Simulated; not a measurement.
# Mn3ZnN, PBE: a self-consistent calculation at fixed positions

Program: an electronic-structure code (development build), plane waves with its own PAW datasets. The cell is strained, with displaced atoms. It was generated, and needn't be a real material.

## Input

Lengths are in Å, energies in eV and positions fractional. Keys for the starting density, mixing and convergence are left out.

```yaml
crystal:
  lattice:
    - [3.83313, 0.03622, -0.098351]
    - [0.03622, 3.722308, 0.072086]
    - [-0.098351, 0.072086, 3.793986]
  atoms:
    - { symbol: Mn, position: [0.008858, 0.51827, 0.456178] }
    - { symbol: Mn, position: [0.475301, 0.98992, 0.519121] }
    - { symbol: Mn, position: [0.492534, 0.465908, 0.032052] }
    - { symbol: Zn, position: [0.999629, 0.930044, 0.970333] }
    - { symbol: "N", position: [0.503145, 0.501906, 0.505749] }
kpoints:
  mp_grid: { grid: [5, 5, 5], shift: [0.0, 0.5, 0.5] }
magnetization:
  spin_polarized: false
scf:
  occupations: { method: fermi_dirac }
  lower_state_search: "off"
hamiltonian:
  pseudopotentials: { kind: paw }
  xc: pbe
basis:
  ecutwfc: 420
```

## Result

- Free energy: -15399.6954 eV per cell, -3079.9391 eV per atom (its zero depends on the PAW datasets)
- Energy extrapolated to zero smearing: -15399.5772 eV per cell
- Valence electrons: 62
- k-points at the start of the run: 63
- Spin: not polarised

Electrons near each atom are the smooth valence density's integral over a sphere (radii in Å: Mn 1.40, Zn 1.40, N 1.02). The spheres may overlap, only waves up to 11 Å⁻¹ are summed, and the values aren't ionic charges.

| Atom | Electrons |
|---|---|
| Mn 1 | 15.28 |
| Mn 2 | 15.45 |
| Mn 3 | 15.37 |
| Zn 4 | 11.69 |
| N 5 | 5.34 |

Long-wave Fourier components of the smooth valence density, as its integral over the cell times exp(-iG·r), in electrons:

| h k l | d, Å | Re | Im |
|---|---|---|---|
| 1 0 0 | 3.829 | -6.01 | -2.97 |
| 0 0 1 | 3.788 | -5.99 | -2.30 |
| 0 1 0 | 3.720 | -6.62 | 3.66 |
| 1 0 -1 | 2.766 | 1.57 | 2.06 |
| 0 1 1 | 2.708 | -0.41 | 6.53 |
| 1 1 0 | 2.696 | 0.50 | 5.36 |
| 1 -1 0 | 2.641 | 0.38 | -6.38 |
| 1 0 1 | 2.625 | 1.39 | 1.04 |
| 0 1 -1 | 2.604 | 1.18 | -7.19 |
| 1 -1 -1 | 2.234 | 27.7 | -3.86 |
| 1 1 -1 | 2.205 | 26.7 | 4.59 |
| 1 1 1 | 2.188 | 27.5 | 6.31 |
| 1 -1 1 | 2.104 | 26.7 | -2.04 |
| 2 0 0 | 1.914 | 29.0 | 1.97 |

This state isn't known to be the ground state.
